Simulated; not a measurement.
# LaS2RbSe, r2SCAN: a self-consistent calculation at fixed positions

Program: an electronic-structure code (development build), plane waves with its own PAW datasets. The cell is a crystal's, with a point defect. It was generated, and needn't be a real material.

## Input

Lengths are in Å, energies in eV and positions fractional. Keys for the starting density, mixing and convergence are left out.

```yaml
crystal:
  lattice:
    - [4.539638, 0.046584, -0.014207]
    - [-2.229476, 3.884061, 0.021363]
    - [-2.281648, 1.308454, 8.078302]
  atoms:
    - { symbol: La, position: [0.488757, 0.502216, 0.49268] }
    - { symbol: S, position: [0.252003, 0.784205, 0.69997] }
    - { symbol: S, position: [0.77447, 0.230318, 0.294962] }
    - { symbol: Rb, position: [0.997207, 0.990562, 0.993661] }
    - { symbol: Se, position: [0.159027, 0.882652, 0.382511] }
kpoints:
  mp_grid: { grid: [5, 5, 3], shift: [0.0, 0.5, 0.5] }
magnetization:
  spin_polarized: false
scf:
  occupations: { method: fermi_dirac, width: 0.0223 }
  lower_state_search: "off"
hamiltonian:
  pseudopotentials: { kind: paw }
  xc: r2scan
basis:
  ecutwfc: 500
```

## Result

- Free energy: -16837.2091 eV per cell, -3367.4418 eV per atom (its zero depends on the PAW datasets)
- Energy extrapolated to zero smearing: -16837.2054 eV per cell
- Valence electrons: 48
- k-points at the start of the run: 38
- Spin: not polarised

Electrons near each atom are the smooth valence density's integral over a sphere (radii in Å: La 1.40, S 1.32, Rb 1.40, Se 1.40). The spheres may overlap, only waves up to 11 Å⁻¹ are summed, and the values aren't ionic charges.

| Atom | Electrons |
|---|---|
| La 1 | 8.36 |
| S 2 | 5.28 |
| S 3 | 5.30 |
| Rb 4 | 7.47 |
| Se 5 | 15.31 |

Long-wave Fourier components of the smooth valence density, as its integral over the cell times exp(-iG·r), in electrons:

| h k l | d, Å | Re | Im |
|---|---|---|---|
| 0 0 1 | 8.066 | -15.8 | -10.3 |
| 0 0 2 | 4.033 | 6.19 | 13.5 |
| 1 0 0 | 3.907 | 7.01 | -11.0 |
| 0 1 0 | 3.852 | 10.2 | 8.75 |
| 1 -1 -1 | 3.846 | 9.98 | 7.04 |
| 1 0 -1 | 3.766 | 5.86 | 12.9 |
| 0 1 1 | 3.726 | 2.39 | -11.3 |
| 1 -1 0 | 3.693 | 1.66 | -11.5 |
| 1 0 1 | 3.311 | 4.05 | 3.53 |
| 1 -1 -2 | 3.286 | 3.55 | -0.22 |
| 0 1 -1 | 3.271 | 3.20 | -0.57 |
| 1 0 -2 | 3.068 | -5.95 | -7.37 |
| 0 1 2 | 3.051 | -4.30 | 9.03 |
| 1 -1 1 | 3.019 | -3.03 | 8.57 |

This state isn't known to be the ground state.
